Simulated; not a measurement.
# Rh4Pr2, r2SCAN: a self-consistent calculation at fixed positions

Program: an electronic-structure code (development build), plane waves with its own PAW datasets. The cell matches entry 1538206 of the Crystallography Open Database, at 0.980 times its volume per atom.

## Input

Lengths are in Å, energies in eV and positions fractional. Keys for the starting density, mixing and convergence are left out.

```yaml
crystal:
  lattice:
    - [0.0, 3.76596122, 3.76596122]
    - [3.76596122, 0.0, 3.76596122]
    - [3.76596122, 3.76596122, 0.0]
  atoms:
    - { symbol: Rh, position: [0.625, 0.625, 0.625], spin: 1.0 }
    - { symbol: Rh, position: [0.125, 0.625, 0.625], spin: 1.0 }
    - { symbol: Rh, position: [0.625, 0.625, 0.125], spin: 1.0 }
    - { symbol: Rh, position: [0.625, 0.125, 0.625], spin: 1.0 }
    - { symbol: Pr, position: [0.0, 0.0, 0.0], spin: 2.0 }
    - { symbol: Pr, position: [0.25, 0.25, 0.25], spin: 2.0 }
kpoints:
  mp_grid: { grid: [4, 4, 4], shift: [0.0, 0.0, 0.0] }
magnetization:
  spin_polarized: true
scf:
  occupations: { method: tetrahedron }
hamiltonian:
  pseudopotentials: { kind: paw }
  xc: r2scan
basis:
  ecutwfc: 500
```

## Result

- Free energy: -39562.7911 eV per cell, -6593.7985 eV per atom (its zero depends on the PAW datasets)
- Valence electrons: 94
- k-points at the start of the run: 36 (the crystal's symmetry wasn't imposed)
- Spin: collinear
- Total spin moment of the cell: about 3.8 μB

Electrons near each atom are the smooth valence density's integral over a sphere (radii in Å: Rh 1.40, Pr 1.40). The spheres may overlap, only waves up to 11 Å⁻¹ are summed, and the values aren't ionic charges. The spin moments are the program's own, from other spheres that don't overlap.

| Atom | Electrons | Spin moment, μB |
|---|---|---|
| Rh 1 | 16.46 | -0.12 |
| Rh 2 | 16.46 | -0.12 |
| Rh 3 | 16.46 | -0.12 |
| Rh 4 | 16.46 | -0.15 |
| Pr 5 | 10.58 | 2.06 |
| Pr 6 | 10.58 | 2.06 |

Long-wave Fourier components of the smooth valence density, as its integral over the cell times exp(-iG·r), in electrons:

| h k l | d, Å | Re | Im |
|---|---|---|---|
| 0 0 1 | 4.349 | -10.8 | 10.8 |
| 0 1 0 | 4.349 | -10.8 | 10.8 |
| 1 0 0 | 4.349 | -10.8 | 10.8 |
| 1 1 1 | 4.349 | -10.8 | -10.8 |
| 0 1 -1 | 2.663 | 9.18 | 0.00 |
| 1 0 -1 | 2.663 | 9.16 | 0.00 |
| 1 1 2 | 2.663 | 9.16 | 0.00 |
| 1 2 1 | 2.663 | 9.18 | 0.00 |
| 1 -1 0 | 2.663 | 9.18 | 0.00 |
| 2 1 1 | 2.663 | 9.16 | 0.00 |
| 0 1 2 | 2.271 | 14.7 | 14.7 |
| 0 2 1 | 2.271 | 14.8 | 14.8 |
| 1 0 2 | 2.271 | 14.7 | 14.7 |
| 1 1 -1 | 2.271 | 14.7 | -14.7 |

This state isn't known to be the ground state. An open f shell has many self-consistent states, and a run often ends in a higher one.
